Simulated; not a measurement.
# MnO3Ca2, a composed functional: a self-consistent calculation at fixed positions

Program: an electronic-structure code (development build), plane waves with its own PAW datasets. The cell is a known structure type with other elements put in, at an estimated volume. It was generated, and needn't be a real material.

## Input

Lengths are in Å, energies in eV and positions fractional. Keys for the starting density, mixing and convergence are left out.

```yaml
crystal:
  lattice:
    - [2.432285, 2.29356, 0.0]
    - [2.432285, -2.29356, 0.0]
    - [1.545111, 0.0, -10.802455]
  atoms:
    - { symbol: Mn, position: [0.702, 0.702, 0.495], spin: 4.5 }
    - { symbol: O, position: [0.183, 0.183, 0.503] }
    - { symbol: O, position: [0.837, 0.837, 0.323] }
    - { symbol: Ca, position: [0.312, 0.312, 0.273] }
    - { symbol: Ca, position: [0.182, 0.182, 0.719] }
    - { symbol: O, position: [0.718, 0.718, 0.662] }
kpoints:
  mp_grid: { grid: [5, 5, 2], shift: [0, 0, 0] }
magnetization:
  spin_polarized: true
scf:
  occupations: { method: fermi_dirac }
hamiltonian:
  pseudopotentials: { kind: paw }
  xc: { exchange: pbe, correlation: pbe, exx: { coeff: 0.257 } }
basis:
  ecutwfc: 420
```

## Result

- Free energy: -9241.2425 eV per cell, -1540.2071 eV per atom (its zero depends on the PAW datasets)
- Energy extrapolated to zero smearing: -9241.2369 eV per cell
- Valence electrons: 53
- k-points at the start of the run: 18
- Spin: collinear
- Total spin moment of the cell: about 4.3 μB

Electrons near each atom are the smooth valence density's integral over a sphere (radii in Å: Mn 1.40, O 0.95, Ca 1.40). The spheres may overlap, only waves up to 11 Å⁻¹ are summed, and the values aren't ionic charges. The spin moments are the program's own, from other spheres that don't overlap.

| Atom | Electrons | Spin moment, μB |
|---|---|---|
| Mn 1 | 14.61 | 3.52 |
| O 2 | 5.62 | 0.03 |
| O 3 | 5.74 | 0.01 |
| Ca 4 | 8.51 | 0.00 |
| Ca 5 | 8.50 | 0.00 |
| O 6 | 5.75 | 0.00 |

Long-wave Fourier components of the smooth valence density, as its integral over the cell times exp(-iG·r), in electrons:

| h k l | d, Å | Re | Im |
|---|---|---|---|
| 0 0 1 | 10.803 | -29.3 | -0.69 |
| 0 0 2 | 5.401 | -2.17 | -0.72 |
| 0 0 3 | 3.601 | 0.41 | 1.17 |
| 0 1 0 | 3.321 | 0.56 | 3.76 |
| 1 0 0 | 3.321 | 0.56 | 3.76 |
| 0 1 1 | 3.266 | 0.40 | -6.55 |
| 1 0 1 | 3.266 | 0.40 | -6.55 |
| 0 1 -1 | 3.091 | 0.51 | -9.63 |
| 1 0 -1 | 3.091 | 0.51 | -9.63 |
| 0 1 2 | 2.961 | -2.62 | 11.7 |
| 1 0 2 | 2.961 | -2.62 | 11.7 |
| 0 1 -2 | 2.713 | -1.91 | 9.23 |
| 1 0 -2 | 2.713 | -1.91 | 9.23 |
| 0 0 4 | 2.701 | 18.3 | 1.03 |

This state isn't known to be the ground state.
